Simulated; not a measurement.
# F2Cu2Hg2Se2, PBE +U: a self-consistent calculation at fixed positions

Program: an electronic-structure code (development build), plane waves with its own PAW datasets. The cell is a known structure type with other elements put in, then strained and with its atoms displaced. It was generated, and needn't be a real material.

## Input

Lengths are in Å, energies in eV and positions fractional. Keys for the starting density, mixing and convergence are left out.

```yaml
crystal:
  lattice:
    - [3.98859, 0.0416, -0.009476]
    - [0.0416, 4.059564, -0.009609]
    - [-0.02058, -0.020869, 8.833621]
  atoms:
    - { symbol: F, position: [0.747828, 0.296713, 0.001975] }
    - { symbol: F, position: [0.256754, 0.850728, 0.021548] }
    - { symbol: Cu, position: [0.754875, 0.2513, 0.496239] }
    - { symbol: Cu, position: [0.238665, 0.734663, 0.514275] }
    - { symbol: Hg, position: [0.29371, 0.24673, 0.137531] }
    - { symbol: Hg, position: [0.793429, 0.791595, 0.839828] }
    - { symbol: Se, position: [0.224756, 0.262966, 0.635983] }
    - { symbol: Se, position: [0.724917, 0.719105, 0.346851] }
kpoints:
  mp_grid: { grid: [5, 5, 2], shift: [0.5, 0.0, 0.0] }
magnetization:
  spin_polarized: true
scf:
  occupations: { method: fermi_dirac }
hamiltonian:
  pseudopotentials: { kind: paw }
  xc: pbe
  hubbard:
    projectors: all-electron-ortho-atomic
    sites: [{ species: Cu, l: d, u_eff: 6.13 }]
    double_counting: amf
basis:
  ecutwfc: 420
```

## Result

- Free energy: -53429.2842 eV per cell, -6678.6605 eV per atom (its zero depends on the PAW datasets)
- Energy extrapolated to zero smearing: -53429.2201 eV per cell
- Valence electrons: 124
- k-points at the start of the run: 26
- Spin: collinear, with every site's spin moment under 0.01 μB

Electrons near each atom are the smooth valence density's integral over a sphere (radii in Å: F 0.96, Cu 1.40, Hg 1.40, Se 1.40). The spheres may overlap, only waves up to 11 Å⁻¹ are summed, and the values aren't ionic charges.

| Atom | Electrons |
|---|---|
| F 1 | 6.66 |
| F 2 | 6.74 |
| Cu 3 | 18.76 |
| Cu 4 | 18.75 |
| Hg 5 | 18.64 |
| Hg 6 | 18.36 |
| Se 7 | 15.26 |
| Se 8 | 15.05 |

Long-wave Fourier components of the smooth valence density, as its integral over the cell times exp(-iG·r), in electrons:

| h k l | d, Å | Re | Im |
|---|---|---|---|
| 0 0 1 | 8.834 | -19.4 | 0.81 |
| 0 0 2 | 4.417 | 29.5 | -5.98 |
| 0 1 0 | 4.059 | 0.85 | -1.66 |
| 1 0 0 | 3.988 | 1.31 | 0.15 |
| 0 1 -1 | 3.695 | 12.5 | -5.13 |
| 0 1 1 | 3.682 | 2.61 | 1.98 |
| 1 0 -1 | 3.641 | -0.28 | -9.87 |
| 1 0 1 | 3.628 | -4.79 | 8.79 |
| 0 1 -2 | 2.995 | 38.9 | -7.69 |
| 0 1 2 | 2.982 | -40.0 | -5.63 |
| 1 0 -2 | 2.967 | 48.2 | -7.93 |
| 1 0 2 | 2.953 | -46.8 | -2.06 |
| 0 0 3 | 2.945 | -21.3 | -1.30 |
| 1 1 0 | 2.874 | -4.89 | 1.72 |

This state isn't known to be the ground state.
